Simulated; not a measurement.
# Te4Th2I4, r2SCAN: a self-consistent calculation at fixed positions

Program: an electronic-structure code (development build), plane waves with its own PAW datasets. The cell is strained, with displaced atoms. It was generated, and needn't be a real material.

## Input

Lengths are in Å, energies in eV and positions fractional. Keys for the starting density, mixing and convergence are left out.

```yaml
crystal:
  lattice:
    - [7.90944, -0.056409, 0.069847]
    - [4.00763, -7.06165, 0.028447]
    - [2.835353, -0.027197, -7.108957]
  atoms:
    - { symbol: Te, position: [0.16537, 0.025923, 0.645604] }
    - { symbol: Te, position: [0.866787, 0.015392, 0.340881] }
    - { symbol: Th, position: [0.091325, 0.763366, 0.0079] }
    - { symbol: Th, position: [0.835416, 0.32576, 0.011105] }
    - { symbol: Te, position: [0.620685, 0.021428, 0.15698] }
    - { symbol: Te, position: [0.32868, 0.996199, 0.880888] }
    - { symbol: I, position: [0.382576, 0.605672, 0.246932] }
    - { symbol: I, position: [0.986772, 0.621132, 0.702421] }
    - { symbol: I, position: [0.569518, 0.374503, 0.784194] }
    - { symbol: I, position: [0.003623, 0.434353, 0.249067] }
kpoints:
  mp_grid: { grid: [3, 3, 3], shift: [0.0, 0.0, 0.5] }
magnetization:
  spin_polarized: false
scf:
  occupations: { method: cold, width: 0.0131 }
  lower_state_search: "off"
hamiltonian:
  pseudopotentials: { kind: paw }
  xc: r2scan
total_charge: -2
basis:
  ecutwfc: 500
```

## Result

- Free energy: -84573.4884 eV per cell, -8457.3488 eV per atom (its zero depends on the PAW datasets)
- Energy extrapolated to zero smearing: -84573.4884 eV per cell
- Valence electrons: 158
- k-points at the start of the run: 14
- Spin: not polarised

Electrons near each atom are the smooth valence density's integral over a sphere (radii in Å: Te 1.40, Th 1.40, I 1.40). The spheres may overlap, only waves up to 11 Å⁻¹ are summed, and the values aren't ionic charges.

| Atom | Electrons |
|---|---|
| Te 1 | 14.30 |
| Te 2 | 14.27 |
| Th 3 | 8.62 |
| Th 4 | 8.55 |
| Te 5 | 14.21 |
| Te 6 | 14.34 |
| I 7 | 15.24 |
| I 8 | 15.18 |
| I 9 | 15.21 |
| I 10 | 15.23 |

Long-wave Fourier components of the smooth valence density, as its integral over the cell times exp(-iG·r), in electrons:

| h k l | d, Å | Re | Im |
|---|---|---|---|
| 0 0 1 | 7.134 | 20.0 | -5.05 |
| 0 1 0 | 7.033 | 5.76 | -1.33 |
| 1 1 0 | 6.564 | 14.2 | 4.33 |
| 1 0 0 | 6.495 | 17.1 | -4.31 |
| 1 1 1 | 5.868 | 15.3 | -3.08 |
| 1 0 1 | 5.810 | 1.74 | -0.29 |
| 0 1 1 | 5.013 | 2.08 | -0.76 |
| 0 1 -1 | 5.003 | -2.55 | -4.74 |
| 1 1 -1 | 4.201 | -16.9 | -1.37 |
| 1 0 -1 | 4.185 | -29.0 | 2.46 |
| 1 2 0 | 3.980 | -14.7 | -9.12 |
| 1 -1 0 | 3.933 | -22.3 | -11.0 |
| 2 1 1 | 3.901 | -9.41 | -11.8 |
| 1 2 1 | 3.810 | 42.7 | 0.21 |

This state isn't known to be the ground state.
